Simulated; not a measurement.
# Mo2CsRb3O8, PBE: a self-consistent calculation at fixed positions

Program: an electronic-structure code (development build), plane waves with its own PAW datasets. The cell is a crystal's, with a point defect. It was generated, and needn't be a real material.

## Input

Lengths are in Å, energies in eV and positions fractional. Keys for the starting density, mixing and convergence are left out.

```yaml
crystal:
  lattice:
    - [-0.126132, 6.532429, -0.049443]
    - [6.570986, -3.395524, -0.03975]
    - [3.516021, -0.012547, -7.208346]
  atoms:
    - { symbol: Mo, position: [0.155145, 0.325911, 0.791911] }
    - { symbol: Mo, position: [0.840674, 0.656935, 0.217498] }
    - { symbol: Cs, position: [0.550432, 0.065936, 0.762057] }
    - { symbol: Rb, position: [0.477245, 0.956466, 0.270459] }
    - { symbol: O, position: [0.353601, 0.673067, 0.606392] }
    - { symbol: O, position: [0.664093, 0.353428, 0.368766] }
    - { symbol: O, position: [0.040484, 0.167925, 0.675657] }
    - { symbol: O, position: [0.93596, 0.871499, 0.329708] }
    - { symbol: Rb, position: [0.808394, 0.636968, 0.735723] }
    - { symbol: Rb, position: [0.095899, 0.298186, 0.282571] }
    - { symbol: O, position: [0.365659, 0.260401, 0.955398] }
    - { symbol: O, position: [0.084768, 0.694903, 0.082562] }
    - { symbol: O, position: [0.610489, 0.703182, 0.100149] }
    - { symbol: O, position: [0.929294, 0.298614, 0.927796] }
kpoints:
  mp_grid: { grid: [3, 3, 3], shift: [0.5, 0.0, 0.5] }
magnetization:
  spin_polarized: false
scf:
  occupations: { method: fermi_dirac }
  lower_state_search: "off"
hamiltonian:
  pseudopotentials: { kind: paw }
  xc: pbe
basis:
  ecutwfc: 420
```

## Result

- Free energy: -29931.2378 eV per cell, -2137.9456 eV per atom (its zero depends on the PAW datasets)
- Energy extrapolated to zero smearing: -29931.2378 eV per cell
- Valence electrons: 112
- k-points at the start of the run: 14
- Spin: not polarised

Electrons near each atom are the smooth valence density's integral over a sphere (radii in Å: Mo 1.40, Cs 1.40, Rb 1.40, O 0.95). The spheres may overlap, only waves up to 11 Å⁻¹ are summed, and the values aren't ionic charges.

| Atom | Electrons |
|---|---|
| Mo 1 | 13.98 |
| Mo 2 | 13.72 |
| Cs 3 | 6.72 |
| Rb 4 | 7.49 |
| O 5 | 5.51 |
| O 6 | 5.67 |
| O 7 | 5.81 |
| O 8 | 5.56 |
| Rb 9 | 7.47 |
| Rb 10 | 7.48 |
| O 11 | 5.54 |
| O 12 | 5.70 |
| O 13 | 5.59 |
| O 14 | 5.75 |

Long-wave Fourier components of the smooth valence density, as its integral over the cell times exp(-iG·r), in electrons:

| h k l | d, Å | Re | Im |
|---|---|---|---|
| 0 0 1 | 7.173 | 9.67 | -3.21 |
| 0 1 1 | 6.026 | 17.3 | -3.53 |
| 0 1 0 | 5.817 | -10.5 | -3.19 |
| 1 -1 0 | 5.798 | 7.75 | 2.29 |
| 1 0 0 | 5.593 | 13.7 | 3.69 |
| 1 -1 -1 | 5.055 | 20.5 | -2.29 |
| 1 0 1 | 5.000 | 18.3 | -2.02 |
| 1 -1 1 | 4.109 | -16.0 | -1.32 |
| 1 0 -1 | 3.990 | -11.5 | -1.68 |
| 0 1 2 | 3.940 | 25.2 | 3.41 |
| 0 1 -1 | 3.768 | -24.6 | -0.73 |
| 1 -2 -1 | 3.662 | -6.72 | 2.01 |
| 0 0 2 | 3.586 | -27.8 | 1.84 |
| 1 1 1 | 3.538 | -10.4 | 1.41 |

This state isn't known to be the ground state.
